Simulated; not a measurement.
# NaF6P, PBEsol with spin-orbit coupling: a self-consistent calculation at fixed positions

Program: an electronic-structure code (development build), plane waves with its own PAW datasets. The cell matches entry 1521416 of the Crystallography Open Database, at 1.026 times its volume per atom.

## Input

Lengths are in Å, energies in eV and positions fractional. Keys for the starting density, mixing and convergence are left out.

```yaml
crystal:
  lattice:
    - [0.0, 3.83989231, 3.83989231]
    - [3.83989231, 0.0, 3.83989231]
    - [3.83989231, 3.83989231, 0.0]
  atoms:
    - { symbol: Na, position: [0.5, 0.5, 0.5] }
    - { symbol: F, position: [0.7971, 0.2029, 0.2029] }
    - { symbol: F, position: [0.2029, 0.7971, 0.2029] }
    - { symbol: F, position: [0.2029, 0.7971, 0.7971] }
    - { symbol: F, position: [0.7971, 0.2029, 0.7971] }
    - { symbol: F, position: [0.2029, 0.2029, 0.7971] }
    - { symbol: F, position: [0.7971, 0.7971, 0.2029] }
    - { symbol: P, position: [0.0, 0.0, 0.0] }
kpoints:
  mp_grid: { grid: [4, 4, 4], shift: [0.0, 0.0, 0.0] }
magnetization:
  noncollinear: true
  spin_orbit: true
scf:
  occupations: { method: fermi_dirac }
hamiltonian:
  pseudopotentials: { kind: paw_fr }
  xc: pbesol
basis:
  ecutwfc: 420
```

## Result

- Free energy: -7023.6191 eV per cell, -877.9524 eV per atom (its zero depends on the PAW datasets)
- Energy extrapolated to zero smearing: -7023.6191 eV per cell
- Valence electrons: 56
- k-points at the start of the run: 8
- Spin: spinor wavefunctions, with every site's spin moment under 0.01 μB

Electrons near each atom are the smooth valence density's integral over a sphere (radii in Å: Na 1.40, F 0.96, P 1.39). The spheres may overlap, only waves up to 11 Å⁻¹ are summed, and the values aren't ionic charges.

| Atom | Electrons |
|---|---|
| Na 1 | 8.35 |
| F 2 | 6.90 |
| F 3 | 6.90 |
| F 4 | 6.90 |
| F 5 | 6.90 |
| F 6 | 6.90 |
| F 7 | 6.90 |
| P 8 | 12.96 |

Long-wave Fourier components of the smooth valence density, as its integral over the cell times exp(-iG·r), in electrons:

| h k l | d, Å | Re | Im |
|---|---|---|---|
| 0 0 1 | 4.434 | 6.16 | 0.00 |
| 0 1 0 | 4.434 | 6.16 | 0.00 |
| 1 0 0 | 4.434 | 6.16 | 0.00 |
| 1 1 1 | 4.434 | 6.16 | 0.00 |
| 0 1 1 | 3.840 | 23.5 | 0.00 |
| 1 0 1 | 3.840 | 23.5 | 0.00 |
| 1 1 0 | 3.840 | 23.5 | 0.00 |
| 1 2 1 | 2.715 | 0.68 | 0.00 |
| 2 1 1 | 2.715 | 0.68 | 0.00 |
| 0 1 -1 | 2.715 | 0.68 | 0.00 |
| 1 0 -1 | 2.715 | 0.68 | 0.00 |
| 1 1 2 | 2.715 | 0.68 | 0.00 |
| 1 -1 0 | 2.715 | 0.68 | 0.00 |
| 0 1 2 | 2.316 | -6.98 | 0.00 |

This state isn't known to be the ground state.
